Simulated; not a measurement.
# Hf2Ge12Fe11Re, r2SCAN: a self-consistent calculation at fixed positions

Program: an electronic-structure code (development build), plane waves with its own PAW datasets. The cell is a crystal's, with a point defect. It was generated, and needn't be a real material.

## Input

Lengths are in Å, energies in eV and positions fractional. Keys for the starting density, mixing and convergence are left out.

```yaml
crystal:
  lattice:
    - [7.42517, 4.318767, -0.013299]
    - [-2.46018, 4.293, 0.003218]
    - [2.469261, 4.304198, 7.971774]
  atoms:
    - { symbol: Hf, position: [0.004433, 0.033113, 0.00149] }
    - { symbol: Hf, position: [0.502013, 0.53293, 0.974713] }
    - { symbol: Ge, position: [0.443165, 0.747203, 0.503446] }
    - { symbol: Ge, position: [0.907325, 0.242015, 0.509363] }
    - { symbol: Ge, position: [0.0775, 0.703426, 0.50638] }
    - { symbol: Ge, position: [0.596336, 0.264568, 0.479272] }
    - { symbol: Ge, position: [0.162565, 0.514916, 0.975075] }
    - { symbol: Ge, position: [0.650607, 0.009158, 0.000713] }
    - { symbol: Ge, position: [0.340379, 0.984104, 0.995694] }
    - { symbol: Ge, position: [0.857268, 0.513967, 0.998348] }
    - { symbol: Ge, position: [0.340082, 0.341, 0.355543] }
    - { symbol: Ge, position: [0.841612, 0.838859, 0.333629] }
    - { symbol: Ge, position: [0.196209, 0.167403, 0.614036] }
    - { symbol: Ge, position: [0.71076, 0.703921, 0.623511] }
    - { symbol: Fe, position: [0.128984, 0.663668, 0.22455] }
    - { symbol: Fe, position: [0.610313, 0.115831, 0.260353] }
    - { symbol: Fe, position: [0.148227, 0.149878, 0.232715] }
    - { symbol: Fe, position: [0.654766, 0.64077, 0.255772] }
    - { symbol: Fe, position: [0.381516, 0.832023, 0.234558] }
    - { symbol: Re, position: [0.879735, 0.373507, 0.244931] }
    - { symbol: Fe, position: [0.110316, 0.640626, 0.741914] }
    - { symbol: Fe, position: [0.61884, 0.090539, 0.739705] }
    - { symbol: Fe, position: [0.36824, 0.410136, 0.756271] }
    - { symbol: Fe, position: [0.909172, 0.871538, 0.766138] }
    - { symbol: Fe, position: [0.383709, 0.870714, 0.780191] }
    - { symbol: Fe, position: [0.856023, 0.310076, 0.756581] }
kpoints:
  mp_grid: { grid: [3, 4, 3], shift: [0.5, 0.5, 0.5] }
magnetization:
  spin_polarized: false
scf:
  occupations: { method: fermi_dirac, width: 0.0186 }
  lower_state_search: "off"
hamiltonian:
  pseudopotentials: { kind: paw }
  xc: r2scan
basis:
  ecutwfc: 500
```

## Result

- Free energy: -143315.4953 eV per cell, -5512.1344 eV per atom (its zero depends on the PAW datasets)
- Energy extrapolated to zero smearing: -143315.4764 eV per cell
- Valence electrons: 411
- k-points at the start of the run: 18
- Spin: not polarised

Electrons near each atom are the smooth valence density's integral over a sphere (radii in Å: Hf 1.40, Ge 1.40, Fe 1.40, Re 1.40). The spheres may overlap, only waves up to 11 Å⁻¹ are summed, and the values aren't ionic charges.

| Atom | Electrons |
|---|---|
| Hf 1 | 24.09 |
| Hf 2 | 23.96 |
| Ge 3 | 13.35 |
| Ge 4 | 13.40 |
| Ge 5 | 13.24 |
| Ge 6 | 13.60 |
| Ge 7 | 13.91 |
| Ge 8 | 13.57 |
| Ge 9 | 13.92 |
| Ge 10 | 13.80 |
| Ge 11 | 13.51 |
| Ge 12 | 13.65 |
| Ge 13 | 13.40 |
| Ge 14 | 13.25 |
| Fe 15 | 16.36 |
| Fe 16 | 16.37 |
| Fe 17 | 16.11 |
| Fe 18 | 16.60 |
| Fe 19 | 16.24 |
| Re 20 | 14.45 |
| Fe 21 | 16.62 |
| Fe 22 | 16.47 |
| Fe 23 | 16.23 |
| Fe 24 | 16.64 |
| Fe 25 | 16.63 |
| Fe 26 | 16.35 |

Long-wave Fourier components of the smooth valence density, as its integral over the cell times exp(-iG·r), in electrons:

| h k l | d, Å | Re | Im |
|---|---|---|---|
| 0 0 1 | 7.977 | 22.7 | 3.52 |
| 1 0 0 | 7.573 | 0.14 | 0.01 |
| 1 0 1 | 7.553 | 4.55 | -7.46 |
| 0 1 1 | 4.728 | 5.06 | 7.05 |
| 0 1 0 | 4.724 | 4.71 | 12.3 |
| 1 0 -1 | 4.528 | 1.88 | -12.0 |
| 1 0 2 | 4.515 | -2.35 | -17.4 |
| 1 1 1 | 4.299 | -8.46 | -3.73 |
| 2 0 1 | 4.295 | -6.36 | 13.3 |
| 1 -1 0 | 4.276 | -14.5 | 12.5 |
| 0 0 2 | 3.988 | -31.6 | 7.83 |
| 2 0 0 | 3.786 | 20.4 | 2.24 |
| 1 1 0 | 3.785 | 13.9 | 2.91 |
| 1 1 2 | 3.784 | -1.16 | -8.63 |

This state isn't known to be the ground state.
